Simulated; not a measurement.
# Ba2Cd2Sb2F2, r2SCAN: a self-consistent calculation at fixed positions

Program: an electronic-structure code (development build), plane waves with its own PAW datasets. The cell is strained, with displaced atoms. It was generated, and needn't be a real material.

## Input

Lengths are in Å, energies in eV and positions fractional. Keys for the starting density, mixing and convergence are left out.

```yaml
crystal:
  lattice:
    - [4.551453, -0.034896, 0.030883]
    - [-0.034896, 4.611316, -0.045072]
    - [0.065689, -0.09587, 9.668238]
  atoms:
    - { symbol: Ba, position: [0.258869, 0.238066, 0.348092] }
    - { symbol: Ba, position: [0.794084, 0.775109, 0.637895] }
    - { symbol: Cd, position: [0.272523, 0.771999, 0.013249] }
    - { symbol: Cd, position: [0.72209, 0.258433, 0.998502] }
    - { symbol: Sb, position: [0.239225, 0.27183, 0.817724] }
    - { symbol: Sb, position: [0.784194, 0.75271, 0.180814] }
    - { symbol: F, position: [0.235884, 0.738461, 0.517475] }
    - { symbol: F, position: [0.723483, 0.215103, 0.501985] }
kpoints:
  mp_grid: { grid: [4, 4, 2], shift: [0.5, 0.5, 0.0] }
magnetization:
  spin_polarized: false
scf:
  occupations: { method: methfessel_paxton, width: 0.0971 }
  lower_state_search: "off"
hamiltonian:
  pseudopotentials: { kind: paw }
  xc: r2scan
basis:
  ecutwfc: 500
```

## Result

- Free energy: -43092.9620 eV per cell, -5386.6203 eV per atom (its zero depends on the PAW datasets)
- Energy extrapolated to zero smearing: -43092.9620 eV per cell
- Valence electrons: 104
- k-points at the start of the run: 16
- Spin: not polarised

Electrons near each atom are the smooth valence density's integral over a sphere (radii in Å: Ba 1.40, Cd 1.40, Sb 1.40, F 0.96). The spheres may overlap, only waves up to 11 Å⁻¹ are summed, and the values aren't ionic charges.

| Atom | Electrons |
|---|---|
| Ba 1 | 7.32 |
| Ba 2 | 7.40 |
| Cd 3 | 18.78 |
| Cd 4 | 18.77 |
| Sb 5 | 13.21 |
| Sb 6 | 13.27 |
| F 7 | 6.75 |
| F 8 | 6.73 |

Long-wave Fourier components of the smooth valence density, as its integral over the cell times exp(-iG·r), in electrons:

| h k l | d, Å | Re | Im |
|---|---|---|---|
| 0 0 1 | 9.666 | 25.5 | -0.94 |
| 0 0 2 | 4.833 | 27.4 | -4.48 |
| 0 1 0 | 4.610 | 2.34 | 0.09 |
| 1 0 0 | 4.551 | -1.15 | -0.56 |
| 0 1 -1 | 4.193 | -13.6 | 0.96 |
| 1 0 1 | 4.139 | 6.95 | -0.21 |
| 0 1 1 | 4.130 | 11.8 | -2.00 |
| 1 0 -1 | 4.096 | -14.9 | -0.39 |
| 0 1 -2 | 3.369 | -23.9 | 2.19 |
| 1 0 2 | 3.336 | 11.6 | -1.03 |
| 0 1 2 | 3.304 | 28.6 | -1.33 |
| 1 0 -2 | 3.291 | -25.0 | 3.28 |
| 1 -1 0 | 3.263 | -13.1 | -3.88 |
| 0 0 3 | 3.222 | 5.45 | -0.29 |

This state isn't known to be the ground state.
